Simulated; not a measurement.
# Pd5Ba, a composed functional: a self-consistent calculation at fixed positions

Program: an electronic-structure code (development build), plane waves with its own PAW datasets. The cell is a known structure type with other elements put in, then strained and with its atoms displaced. It was generated, and needn't be a real material.

## Input

Lengths are in Å, energies in eV and positions fractional. Keys for the starting density, mixing and convergence are left out.

```yaml
crystal:
  lattice:
    - [2.742479, 4.629333, -0.106357]
    - [-2.738189, 4.626856, -0.172767]
    - [0.053011, -0.128638, 4.264249]
  atoms:
    - { symbol: Pd, position: [0.361974, 0.344278, 0.964042] }
    - { symbol: Pd, position: [0.642683, 0.711182, 0.012445] }
    - { symbol: Ba, position: [0.99816, 0.033153, 0.994567] }
    - { symbol: Pd, position: [0.457143, 0.476209, 0.510967] }
    - { symbol: Pd, position: [0.496957, 0.990902, 0.480362] }
    - { symbol: Pd, position: [0.000279, 0.497872, 0.495004] }
kpoints:
  mp_grid: { grid: [4, 4, 4], shift: [0.5, 0.5, 0.5] }
magnetization:
  spin_polarized: false
scf:
  occupations: { method: methfessel_paxton, width: 0.1774 }
  lower_state_search: "off"
hamiltonian:
  pseudopotentials: { kind: paw }
  xc: { exchange: b88, correlation: lda }
basis:
  ecutwfc: 420
```

## Result

- Free energy: -41248.5360 eV per cell, -6874.7560 eV per atom (its zero depends on the PAW datasets)
- Energy extrapolated to zero smearing: -41248.5308 eV per cell
- Valence electrons: 100
- k-points at the start of the run: 32
- Spin: not polarised

Electrons near each atom are the smooth valence density's integral over a sphere (radii in Å: Pd 1.40, Ba 1.40). The spheres may overlap, only waves up to 11 Å⁻¹ are summed, and the values aren't ionic charges.

| Atom | Electrons |
|---|---|
| Pd 1 | 17.71 |
| Pd 2 | 17.52 |
| Ba 3 | 7.51 |
| Pd 4 | 17.74 |
| Pd 5 | 17.61 |
| Pd 6 | 17.50 |

Long-wave Fourier components of the smooth valence density, as the integral over the cell of the density times exp(-iG·r), in electrons:

| h k l | d, Å | Re | Im |
|---|---|---|---|
| 1 0 0 | 4.718 | -27.2 | -3.93 |
| 0 1 0 | 4.709 | -20.7 | -0.74 |
| 1 1 0 | 4.622 | -23.2 | 6.01 |
| 0 0 1 | 4.258 | -8.93 | 1.06 |
| 0 1 -1 | 3.243 | 2.99 | 5.63 |
| 1 1 -1 | 3.230 | 10.3 | -5.54 |
| 1 0 -1 | 3.176 | -2.89 | 4.72 |
| 1 0 1 | 3.146 | 3.10 | 3.22 |
| 0 1 1 | 3.080 | 9.38 | -0.62 |
| 1 1 1 | 3.041 | 2.21 | -0.20 |
| 1 -1 0 | 2.740 | 12.3 | 5.80 |
| 2 1 0 | 2.688 | 14.5 | -10.5 |
| 1 2 0 | 2.683 | 13.4 | -15.5 |
| 2 0 0 | 2.359 | 24.8 | 5.17 |

This state isn't known to be the ground state.
